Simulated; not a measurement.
# Mo4S4, r2SCAN with spin-orbit coupling: a self-consistent calculation at fixed positions

Program: an electronic-structure code (development build), plane waves with its own PAW datasets. The cell is a known structure type with other elements put in, at an estimated volume. It was generated, and needn't be a real material.

## Input

Lengths are in Å, energies in eV and positions fractional. Keys for the starting density, mixing and convergence are left out.

```yaml
crystal:
  lattice:
    - [3.976754, 6.145988, 0.0]
    - [1.988377, -3.072994, 0.0]
    - [1.272603, 0.0, -6.199652]
  atoms:
    - { symbol: Mo, position: [0.0, 0.0, 0.0], spin: 2, spin_axis: [0.20108, 0.0, -0.97958] }
    - { symbol: Mo, position: [0.5, 0.0, 0.0], spin: -2, spin_axis: [0.20108, 0.0, -0.97958] }
    - { symbol: Mo, position: [0.0, 0.0, 0.5], spin: 2, spin_axis: [0.20108, 0.0, -0.97958] }
    - { symbol: Mo, position: [0.5, 0.0, 0.5], spin: -2, spin_axis: [0.20108, 0.0, -0.97958] }
    - { symbol: S, position: [0.16, 0.68, 0.75] }
    - { symbol: S, position: [0.66, 0.68, 0.75] }
    - { symbol: S, position: [0.34, 0.32, 0.25] }
    - { symbol: S, position: [0.84, 0.32, 0.25] }
kpoints:
  mp_grid: { grid: [3, 6, 3], shift: [0.0, 0.5, 0.5] }
magnetization:
  noncollinear: true
  spin_orbit: true
scf:
  occupations: { method: fermi_dirac }
hamiltonian:
  pseudopotentials: { kind: paw_fr }
  xc: r2scan
basis:
  ecutwfc: 500
```

## Result

- Free energy: -23469.3906 eV per cell, -2933.6738 eV per atom (its zero depends on the PAW datasets)
- Energy extrapolated to zero smearing: -23469.3297 eV per cell
- Valence electrons: 80
- k-points at the start of the run: 27
- Spin: spinor wavefunctions
- Total spin moment of the cell: about (0.0, 0.0, 0.0) μB

Electrons near each atom are the smooth valence density's integral over a sphere (radii in Å: Mo 1.40, S 1.32). The spheres may overlap, only waves up to 11 Å⁻¹ are summed, and the values aren't ionic charges. The spin moments are the program's own, under a smooth weight round each atom that overlaps its neighbours', so an atom can show some of a neighbour's spin and they needn't add up to the total.

| Atom | Electrons | Spin moment (x, y, z), μB |
|---|---|---|
| Mo 1 | 12.44 | 0.37, 0.00, -1.77 |
| Mo 2 | 12.44 | -0.37, 0.00, 1.77 |
| Mo 3 | 12.44 | 0.34, 0.00, -1.68 |
| Mo 4 | 12.44 | -0.34, 0.00, 1.68 |
| S 5 | 5.52 | 0.01, 0.00, -0.05 |
| S 6 | 5.52 | -0.01, 0.00, 0.05 |
| S 7 | 5.52 | -0.01, 0.00, 0.05 |
| S 8 | 5.52 | 0.01, 0.00, -0.05 |

Long-wave Fourier components of the smooth valence density, as its integral over the cell times exp(-iG·r), in electrons:

| h k l | d, Å | Re | Im |
|---|---|---|---|
| 2 0 0 | 3.290 | 28.6 | 0.00 |
| 0 1 0 | 3.290 | 28.5 | 0.00 |
| 2 0 1 | 3.135 | 10.1 | 0.00 |
| 0 1 1 | 3.135 | -10.1 | 0.00 |
| 0 0 2 | 3.100 | 20.6 | 0.00 |
| 2 -1 0 | 3.073 | 24.6 | 0.00 |
| 2 -1 1 | 2.753 | -6.78 | 0.00 |
| 2 -1 -1 | 2.753 | 6.79 | 0.00 |
| 0 1 -1 | 2.721 | 7.89 | 0.00 |
| 2 0 -1 | 2.721 | -7.90 | 0.00 |
| 2 0 2 | 2.476 | 27.6 | 0.00 |
| 0 1 2 | 2.476 | 27.5 | 0.00 |
| 2 -1 2 | 2.182 | 23.3 | 0.00 |
| 2 -1 -2 | 2.182 | 23.3 | 0.00 |

This state isn't known to be the ground state.
